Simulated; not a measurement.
# Tl8Bi8S16, r2SCAN: a self-consistent calculation at fixed positions

Program: an electronic-structure code (development build), plane waves with its own PAW datasets. The cell is strained, with displaced atoms. It was generated, and needn't be a real material.

## Input

Lengths are in Å, energies in eV and positions fractional. Keys for the starting density, mixing and convergence are left out.

```yaml
crystal:
  lattice:
    - [4.113339, 2.29806, -7.039609]
    - [2.008878, 10.582274, 0.051425]
    - [10.026077, -3.5239, -0.169788]
  atoms:
    - { symbol: Tl, position: [0.500437, 0.374046, 0.120026] }
    - { symbol: Tl, position: [0.501406, 0.745376, 0.256699] }
    - { symbol: Tl, position: [0.498024, 0.870788, 0.627401] }
    - { symbol: Tl, position: [0.507582, 0.000309, 0.990522] }
    - { symbol: Tl, position: [0.502621, 0.126873, 0.376965] }
    - { symbol: Tl, position: [0.494335, 0.247825, 0.747807] }
    - { symbol: Tl, position: [0.490106, 0.503964, 0.506956] }
    - { symbol: Tl, position: [0.48918, 0.623111, 0.880413] }
    - { symbol: Bi, position: [0.993469, 0.004006, 0.999672] }
    - { symbol: Bi, position: [0.002628, 0.498935, 0.503781] }
    - { symbol: Bi, position: [0.005299, 0.750085, 0.250689] }
    - { symbol: Bi, position: [0.998179, 0.127635, 0.376497] }
    - { symbol: Bi, position: [0.000716, 0.247602, 0.749692] }
    - { symbol: Bi, position: [0.006393, 0.374421, 0.122051] }
    - { symbol: Bi, position: [0.99033, 0.626672, 0.877291] }
    - { symbol: Bi, position: [0.003892, 0.875999, 0.621476] }
    - { symbol: S, position: [0.21337, 0.638027, 0.386363] }
    - { symbol: S, position: [0.211788, 0.88723, 0.14235] }
    - { symbol: S, position: [0.210991, 0.133861, 0.884041] }
    - { symbol: S, position: [0.209506, 0.267082, 0.270243] }
    - { symbol: S, position: [0.20703, 0.387808, 0.640088] }
    - { symbol: S, position: [0.206773, 0.51339, 0.014814] }
    - { symbol: S, position: [0.211761, 0.762435, 0.765745] }
    - { symbol: S, position: [0.199559, 0.021129, 0.522201] }
    - { symbol: S, position: [0.777513, 0.993955, 0.493897] }
    - { symbol: S, position: [0.788134, 0.229247, 0.24122] }
    - { symbol: S, position: [0.784832, 0.49152, 0.986743] }
    - { symbol: S, position: [0.797406, 0.609849, 0.361506] }
    - { symbol: S, position: [0.792718, 0.736029, 0.733809] }
    - { symbol: S, position: [0.788177, 0.858595, 0.111655] }
    - { symbol: S, position: [0.790213, 0.110861, 0.860688] }
    - { symbol: S, position: [0.792772, 0.362555, 0.60875] }
kpoints:
  mp_grid: { grid: [3, 2, 2], shift: [0.5, 0.5, 0.0] }
magnetization:
  spin_polarized: false
scf:
  occupations: { method: methfessel_paxton, width: 0.0126 }
  lower_state_search: "off"
hamiltonian:
  pseudopotentials: { kind: paw }
  xc: r2scan
basis:
  ecutwfc: 500
```

## Result

- Free energy: -205463.7817 eV per cell, -6420.7432 eV per atom (its zero depends on the PAW datasets)
- Energy extrapolated to zero smearing: -205463.7817 eV per cell
- Valence electrons: 320
- k-points at the start of the run: 6
- Spin: not polarised

Electrons near each atom are the smooth valence density's integral over a sphere (radii in Å: Tl 1.40, Bi 1.40, S 1.32). The spheres may overlap, only waves up to 11 Å⁻¹ are summed, and the values aren't ionic charges.

| Atom | Electrons |
|---|---|
| Tl 1 | 11.21 |
| Tl 2 | 11.21 |
| Tl 3 | 11.21 |
| Tl 4 | 11.20 |
| Tl 5 | 11.21 |
| Tl 6 | 11.21 |
| Tl 7 | 11.21 |
| Tl 8 | 11.21 |
| Bi 9 | 12.69 |
| Bi 10 | 12.72 |
| Bi 11 | 12.69 |
| Bi 12 | 12.70 |
| Bi 13 | 12.72 |
| Bi 14 | 12.67 |
| Bi 15 | 12.71 |
| Bi 16 | 12.69 |
| S 17 | 5.35 |
| S 18 | 5.32 |
| S 19 | 5.35 |
| S 20 | 5.34 |
| S 21 | 5.36 |
| S 22 | 5.35 |
| S 23 | 5.33 |
| S 24 | 5.38 |
| S 25 | 5.32 |
| S 26 | 5.34 |
| S 27 | 5.34 |
| S 28 | 5.33 |
| S 29 | 5.35 |
| S 30 | 5.33 |
| S 31 | 5.36 |
| S 32 | 5.35 |

Long-wave Fourier components of the smooth valence density, as the integral over the cell of the density times exp(-iG·r), in electrons:

| h k l | d, Å | Re | Im |
|---|---|---|---|
| 0 1 0 | 9.516 | -0.29 | -0.46 |
| 0 0 1 | 9.278 | -0.80 | 2.15 |
| 0 1 -1 | 8.110 | -1.12 | -0.84 |
| 1 0 1 | 7.543 | -0.01 | 0.78 |
| 1 1 0 | 7.457 | 0.45 | 1.67 |
| 1 0 0 | 6.997 | 33.7 | -1.07 |
| 1 1 1 | 6.654 | 0.81 | -0.19 |
| 0 1 1 | 5.763 | 0.11 | 1.60 |
| 1 -1 1 | 5.372 | 1.42 | -0.20 |
| 1 1 -1 | 5.226 | -1.55 | 2.04 |
| 1 2 0 | 5.155 | 2.02 | 1.26 |
| 1 0 2 | 5.133 | -0.85 | 0.37 |
| 0 2 -1 | 4.946 | 1.85 | -1.79 |
| 0 1 -2 | 4.845 | -1.16 | -2.42 |

This state isn't known to be the ground state.
